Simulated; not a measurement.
# BrH3Ba2Zn6Ca3Sb6, a composed functional: a self-consistent calculation at fixed positions

Program: an electronic-structure code (development build), plane waves with its own PAW datasets. The cell is a stack of two films. It was generated, and needn't be a real material.

## Input

Lengths are in Å, energies in eV and positions fractional. Keys for the starting density, mixing and convergence are left out.

```yaml
crystal:
  lattice:
    - [4.259066, -0.07563, -0.13453]
    - [1.201316, -7.995663, 0.048788]
    - [-0.469038, -0.160372, 15.318354]
  atoms:
    - { symbol: Br, position: [0.301635, 0.716331, 0.094731] }
    - { symbol: H, position: [0.57876, 0.052031, 0.072653] }
    - { symbol: H, position: [0.963991, 0.333204, 0.120298] }
    - { symbol: H, position: [0.525965, 0.312892, 0.227023] }
    - { symbol: Ba, position: [0.517717, 0.304701, 0.012176] }
    - { symbol: Ba, position: [0.08135, 0.054923, 0.189425] }
    - { symbol: Zn, position: [0.351759, 0.080548, 0.363779] }
    - { symbol: Zn, position: [0.852741, 0.064484, 0.615143] }
    - { symbol: Zn, position: [0.384535, 0.073644, 0.85855] }
    - { symbol: Zn, position: [0.841948, 0.777974, 0.30894] }
    - { symbol: Zn, position: [0.369712, 0.79663, 0.543946] }
    - { symbol: Zn, position: [0.876489, 0.76006, 0.767723] }
    - { symbol: Ca, position: [0.928067, 0.411386, 0.464971] }
    - { symbol: Ca, position: [0.389395, 0.434517, 0.676381] }
    - { symbol: Ca, position: [0.900198, 0.444004, 0.931928] }
    - { symbol: Sb, position: [0.355446, 0.69051, 0.404769] }
    - { symbol: Sb, position: [0.918724, 0.735427, 0.622807] }
    - { symbol: Sb, position: [0.35762, 0.672047, 0.847523] }
    - { symbol: Sb, position: [0.904684, 0.148006, 0.322171] }
    - { symbol: Sb, position: [0.393774, 0.192457, 0.531225] }
    - { symbol: Sb, position: [0.906954, 0.202684, 0.774955] }
kpoints:
  mp_grid: { grid: [4, 3, 2], shift: [0.5, 0.5, 0.0] }
magnetization:
  spin_polarized: false
scf:
  occupations: { method: fermi_dirac }
  lower_state_search: "off"
hamiltonian:
  pseudopotentials: { kind: paw }
  xc: { exchange: { slater: 0.61, rpw86: 0.39 }, correlation: pbe }
basis:
  ecutwfc: 420
```

## Result

- Free energy: -77628.0801 eV per cell, -3696.5752 eV per atom (its zero depends on the PAW datasets)
- Energy extrapolated to zero smearing: -77627.9631 eV per cell
- Valence electrons: 222
- k-points at the start of the run: 12
- Spin: not polarised

Electrons near each atom are the smooth valence density's integral over a sphere (radii in Å: Br 1.40, H 0.66, Ba 1.40, Zn 1.40, Ca 1.40, Sb 1.40). The spheres may overlap, only waves up to 11 Å⁻¹ are summed, and the values aren't ionic charges.

| Atom | Electrons |
|---|---|
| Br 1 | 5.96 |
| H 2 | 0.60 |
| H 3 | 0.56 |
| H 4 | 0.49 |
| Ba 5 | 7.55 |
| Ba 6 | 7.74 |
| Zn 7 | 12.09 |
| Zn 8 | 11.38 |
| Zn 9 | 11.15 |
| Zn 10 | 11.10 |
| Zn 11 | 11.61 |
| Zn 12 | 11.64 |
| Ca 13 | 8.61 |
| Ca 14 | 8.49 |
| Ca 15 | 8.76 |
| Sb 16 | 13.31 |
| Sb 17 | 13.52 |
| Sb 18 | 13.27 |
| Sb 19 | 14.05 |
| Sb 20 | 13.39 |
| Sb 21 | 13.24 |

Long-wave Fourier components of the smooth valence density, as its integral over the cell times exp(-iG·r), in electrons:

| h k l | d, Å | Re | Im |
|---|---|---|---|
| 0 0 1 | 15.293 | -40.6 | 25.2 |
| 0 1 0 | 7.972 | 20.2 | 1.96 |
| 0 0 2 | 7.646 | -7.50 | 25.4 |
| 0 1 1 | 7.135 | -20.4 | -21.9 |
| 0 1 -1 | 7.005 | -9.33 | 4.85 |
| 0 1 2 | 5.581 | -16.1 | -7.19 |
| 0 1 -2 | 5.457 | -20.4 | -5.62 |
| 0 0 3 | 5.098 | 1.69 | 5.34 |
| 0 1 3 | 4.339 | 1.66 | 10.9 |
| 0 1 -3 | 4.252 | -1.43 | -14.8 |
| 1 0 0 | 4.194 | 7.78 | -8.19 |
| 1 0 -1 | 4.113 | 2.54 | 2.33 |
| 1 1 0 | 3.997 | 11.5 | -1.82 |
| 0 2 0 | 3.986 | -45.4 | -40.4 |

This state isn't known to be the ground state.
